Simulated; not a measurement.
# O3Se2Co2La2, PBE: a self-consistent calculation at fixed positions

Program: an electronic-structure code (development build), plane waves with its own PAW datasets. The cell is strained, with displaced atoms. It was generated, and needn't be a real material.

## Input

Lengths are in Å, energies in eV and positions fractional. Keys for the starting density, mixing and convergence are left out.

```yaml
crystal:
  lattice:
    - [0.038116, 4.131051, -0.002137]
    - [4.270879, 0.038117, -0.001036]
    - [2.156843, 2.08942, -9.328802]
  atoms:
    - { symbol: O, position: [0.253358, 0.748071, 0.500019] }
    - { symbol: O, position: [0.750085, 0.246229, 0.498989] }
    - { symbol: O, position: [0.515003, 0.496134, 0.001342] }
    - { symbol: Se, position: [0.100882, 0.100246, 0.813128] }
    - { symbol: Se, position: [0.911156, 0.915845, 0.190064] }
    - { symbol: Co, position: [0.989745, 0.503948, 0.999064] }
    - { symbol: Co, position: [0.505086, 0.998726, 0.001619] }
    - { symbol: La, position: [0.681623, 0.685877, 0.63096] }
    - { symbol: La, position: [0.324443, 0.314739, 0.368261] }
kpoints:
  mp_grid: { grid: [5, 4, 2], shift: [0.0, 0.5, 0.0] }
magnetization:
  spin_polarized: false
scf:
  occupations: { method: fermi_dirac }
  lower_state_search: "off"
hamiltonian:
  pseudopotentials: { kind: paw }
  xc: pbe
basis:
  ecutwfc: 420
```

## Result

- Free energy: -35400.8789 eV per cell, -3933.4310 eV per atom (its zero depends on the PAW datasets)
- Energy extrapolated to zero smearing: -35400.7182 eV per cell
- Valence electrons: 106
- k-points at the start of the run: 20
- Spin: not polarised

Electrons near each atom are the smooth valence density's integral over a sphere (radii in Å: O 0.95, Se 1.40, Co 1.39, La 1.40). The spheres may overlap, only waves up to 11 Å⁻¹ are summed, and the values aren't ionic charges.

| Atom | Electrons |
|---|---|
| O 1 | 5.66 |
| O 2 | 5.66 |
| O 3 | 5.54 |
| Se 4 | 15.00 |
| Se 5 | 15.00 |
| Co 6 | 16.38 |
| Co 7 | 16.29 |
| La 8 | 8.15 |
| La 9 | 8.16 |

Long-wave Fourier components of the smooth valence density, as its integral over the cell times exp(-iG·r), in electrons:

| h k l | d, Å | Re | Im |
|---|---|---|---|
| 0 0 1 | 9.327 | 25.2 | -0.31 |
| 0 0 2 | 4.664 | 25.5 | 0.24 |
| 0 1 1 | 4.163 | 10.9 | -1.14 |
| 0 1 0 | 4.162 | 11.6 | -0.74 |
| 1 0 1 | 4.034 | 11.8 | 1.17 |
| 1 0 0 | 4.032 | 10.7 | 1.15 |
| 0 1 2 | 3.521 | -0.25 | 0.38 |
| 0 1 -1 | 3.519 | 0.14 | 0.65 |
| 1 0 2 | 3.442 | -0.49 | 2.39 |
| 1 0 -1 | 3.439 | -0.23 | 1.42 |
| 0 0 3 | 3.109 | 6.88 | 0.31 |
| 1 1 1 | 2.996 | -0.14 | -2.88 |
| 1 -1 0 | 2.942 | -0.26 | -0.74 |
| 1 1 2 | 2.854 | -8.82 | -1.10 |

This state isn't known to be the ground state.
